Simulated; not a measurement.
# SbSm, a composed functional: a self-consistent calculation at fixed positions

Program: an electronic-structure code (development build), plane waves with its own PAW datasets. The cell is a known structure type with other elements put in, at an estimated volume. It was generated, and needn't be a real material.

## Input

Lengths are in Å, energies in eV and positions fractional. Keys for the starting density, mixing and convergence are left out.

```yaml
crystal:
  lattice:
    - [0.0, 3.181771, 3.181771]
    - [3.181771, 0.0, 3.181771]
    - [3.181771, 3.181771, 0.0]
  atoms:
    - { symbol: Sb, position: [0.5, 0.5, 0.5] }
    - { symbol: Sm, position: [0.0, 0.0, 0.0] }
kpoints:
  mp_grid: { grid: [5, 5, 5], shift: [0.0, 0.0, 0.0] }
magnetization:
  spin_polarized: false
scf:
  occupations: { method: fermi_dirac }
  lower_state_search: standard
hamiltonian:
  pseudopotentials: { kind: paw }
  xc: { exchange: r2scan, correlation: pbesol }
basis:
  ecutwfc: 500
```

## Result

- Free energy: -14775.3575 eV per cell, -7387.6788 eV per atom (its zero depends on the PAW datasets)
- Energy extrapolated to zero smearing: -14775.2757 eV per cell
- Valence electrons: 31
- k-points at the start of the run: 63 (the crystal's symmetry wasn't imposed)
- Spin: not polarised

Electrons near each atom are the smooth valence density's integral over a sphere (radii in Å: Sb 1.40, Sm 1.40). The spheres may overlap, only waves up to 11 Å⁻¹ are summed, and the values aren't ionic charges.

| Atom | Electrons |
|---|---|
| Sb 1 | 13.29 |
| Sm 2 | 13.61 |

Long-wave Fourier components of the smooth valence density, as its integral over the cell times exp(-iG·r), in electrons:

| h k l | d, Å | Re | Im |
|---|---|---|---|
| 0 0 1 | 3.674 | -0.20 | 0.00 |
| 0 1 0 | 3.674 | -0.18 | 0.00 |
| 1 0 0 | 3.674 | -0.20 | 0.00 |
| 1 1 1 | 3.674 | -0.20 | 0.00 |
| 0 1 1 | 3.182 | 18.5 | 0.00 |
| 1 0 1 | 3.182 | 18.5 | 0.00 |
| 1 1 0 | 3.182 | 18.5 | 0.00 |
| 0 1 -1 | 2.250 | 12.8 | 0.00 |
| 1 0 -1 | 2.250 | 12.8 | 0.00 |
| 1 1 2 | 2.250 | 12.8 | 0.00 |
| 1 2 1 | 2.250 | 12.8 | 0.00 |
| 1 -1 0 | 2.250 | 12.8 | 0.00 |
| 2 1 1 | 2.250 | 12.8 | 0.00 |
| 0 1 2 | 1.919 | -0.70 | 0.00 |

This state isn't known to be the ground state.
